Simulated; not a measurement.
# Ta2Rh6, a composed functional: a self-consistent calculation at fixed positions

Program: an electronic-structure code (development build), plane waves with its own PAW datasets. The cell is a known structure type with other elements put in, at an estimated volume. It was generated, and needn't be a real material.

## Input

Lengths are in Å, energies in eV and positions fractional. Keys for the starting density, mixing and convergence are left out.

```yaml
crystal:
  lattice:
    - [2.78909061, 4.83084273, 0.0]
    - [-2.78909061, 4.83084273, 0.0]
    - [0.0, 0.0, 4.44741418]
  atoms:
    - { symbol: Ta, position: [0.3333, 0.3334, 0.25] }
    - { symbol: Ta, position: [0.6666, 0.6667, 0.75] }
    - { symbol: Rh, position: [0.833, 0.833, 0.25] }
    - { symbol: Rh, position: [0.167, 0.666, 0.75] }
    - { symbol: Rh, position: [0.334, 0.833, 0.25] }
    - { symbol: Rh, position: [0.167, 0.167, 0.75] }
    - { symbol: Rh, position: [0.833, 0.334, 0.25] }
    - { symbol: Rh, position: [0.666, 0.167, 0.75] }
kpoints:
  mp_grid: { grid: [4, 4, 4], shift: [0.0, 0.0, 0.0] }
magnetization:
  spin_polarized: false
scf:
  occupations: { method: gaussian, width: 0.0297 }
  lower_state_search: "off"
hamiltonian:
  pseudopotentials: { kind: paw }
  xc: { exchange: r2scan, correlation: pbe }
basis:
  ecutwfc: 500
```

## Result

- Free energy: -58377.4123 eV per cell, -7297.1765 eV per atom (its zero depends on the PAW datasets)
- Energy extrapolated to zero smearing: -58377.4102 eV per cell
- Valence electrons: 128
- k-points at the start of the run: 21
- Spin: not polarised

Electrons near each atom are the smooth valence density's integral over a sphere (radii in Å: Ta 1.40, Rh 1.40). The spheres may overlap, only waves up to 11 Å⁻¹ are summed, and the values aren't ionic charges.

| Atom | Electrons |
|---|---|
| Ta 1 | 11.19 |
| Ta 2 | 11.19 |
| Rh 3 | 16.45 |
| Rh 4 | 16.45 |
| Rh 5 | 16.45 |
| Rh 6 | 16.45 |
| Rh 7 | 16.45 |
| Rh 8 | 16.45 |

Long-wave Fourier components of the smooth valence density, as the integral over the cell of the density times exp(-iG·r), in electrons:

| h k l | d, Å | Re | Im |
|---|---|---|---|
| 0 1 0 | 4.831 | 4.15 | 0.00 |
| 1 0 0 | 4.831 | 4.15 | 0.00 |
| 1 1 0 | 4.831 | 4.16 | 0.00 |
| 0 1 1 | 3.272 | 7.60 | 0.00 |
| 0 1 -1 | 3.272 | -7.60 | 0.00 |
| 1 0 1 | 3.272 | 7.60 | 0.00 |
| 1 0 -1 | 3.272 | -7.60 | 0.00 |
| 1 1 1 | 3.272 | -7.59 | 0.00 |
| 1 1 -1 | 3.272 | 7.59 | 0.00 |
| 1 -1 0 | 2.789 | -8.18 | 0.01 |
| 1 2 0 | 2.789 | -8.18 | 0.00 |
| 2 1 0 | 2.789 | -8.18 | 0.00 |
| 0 2 0 | 2.415 | -30.6 | 0.00 |
| 2 0 0 | 2.415 | -30.6 | 0.00 |

This state isn't known to be the ground state.
